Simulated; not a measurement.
# La2Ni2Mg4, PBE with spin-orbit coupling: a self-consistent calculation at fixed positions

Program: an electronic-structure code (development build), plane waves with its own PAW datasets. The cell is strained, with displaced atoms. It was generated, and needn't be a real material.

## Input

Lengths are in Å, energies in eV and positions fractional. Keys for the starting density, mixing and convergence are left out.

```yaml
crystal:
  lattice:
    - [4.403407, -0.027609, 0.004017]
    - [2.235354, -5.214626, -0.011884]
    - [-0.007945, -0.022545, -8.477527]
  atoms:
    - { symbol: La, position: [0.454702, 0.132885, 0.748672] }
    - { symbol: La, position: [0.576165, 0.88914, 0.25072] }
    - { symbol: Ni, position: [0.657891, 0.634507, 0.795686], spin: 2, spin_axis: [-0.00094, -0.00266, -1.0] }
    - { symbol: Ni, position: [0.25748, 0.48996, 0.214485], spin: -2, spin_axis: [-0.00094, -0.00266, -1.0] }
    - { symbol: Mg, position: [0.158892, 0.677987, 0.960487] }
    - { symbol: Mg, position: [0.811037, 0.293469, 0.453061] }
    - { symbol: Mg, position: [0.798827, 0.362344, 0.015133] }
    - { symbol: Mg, position: [0.202392, 0.659095, 0.494849] }
kpoints:
  mp_grid: { grid: [5, 4, 2], shift: [0.0, 0.0, 0.0] }
magnetization:
  noncollinear: true
  spin_orbit: true
scf:
  occupations: { method: gaussian, width: 0.0137 }
hamiltonian:
  pseudopotentials: { kind: paw_fr }
  xc: pbe
basis:
  ecutwfc: 420
```

## Result

- Free energy: -31886.3480 eV per cell, -3985.7935 eV per atom (its zero depends on the PAW datasets)
- Energy extrapolated to zero smearing: -31886.3476 eV per cell
- Valence electrons: 98
- k-points at the start of the run: 40
- Spin: spinor wavefunctions, with every site's spin moment under 0.01 μB

Electrons near each atom are the smooth valence density's integral over a sphere (radii in Å: La 1.40, Ni 1.38, Mg 1.40). The spheres may overlap, only waves up to 11 Å⁻¹ are summed, and the values aren't ionic charges.

| Atom | Electrons |
|---|---|
| La 1 | 8.23 |
| La 2 | 8.20 |
| Ni 3 | 17.53 |
| Ni 4 | 17.52 |
| Mg 5 | 9.17 |
| Mg 6 | 8.92 |
| Mg 7 | 9.11 |
| Mg 8 | 8.99 |

Long-wave Fourier components of the smooth valence density, as its integral over the cell times exp(-iG·r), in electrons:

| h k l | d, Å | Re | Im |
|---|---|---|---|
| 0 0 1 | 8.477 | 8.74 | -1.91 |
| 0 1 0 | 5.200 | -32.8 | 10.7 |
| 0 1 1 | 4.443 | -16.5 | 9.89 |
| 0 1 -1 | 4.422 | -1.11 | -0.33 |
| 0 0 2 | 4.239 | -9.66 | 9.13 |
| 1 1 0 | 4.073 | 4.72 | 3.70 |
| 1 0 0 | 4.036 | -8.01 | -0.74 |
| 1 1 1 | 3.672 | 16.9 | -6.55 |
| 1 1 -1 | 3.671 | -24.9 | 1.90 |
| 1 0 -1 | 3.650 | 17.2 | 9.42 |
| 1 0 1 | 3.639 | -19.4 | -5.82 |
| 0 1 2 | 3.294 | -5.99 | -8.11 |
| 0 1 -2 | 3.277 | 7.91 | -6.08 |
| 1 1 2 | 2.938 | 37.1 | 1.43 |

This state isn't known to be the ground state.
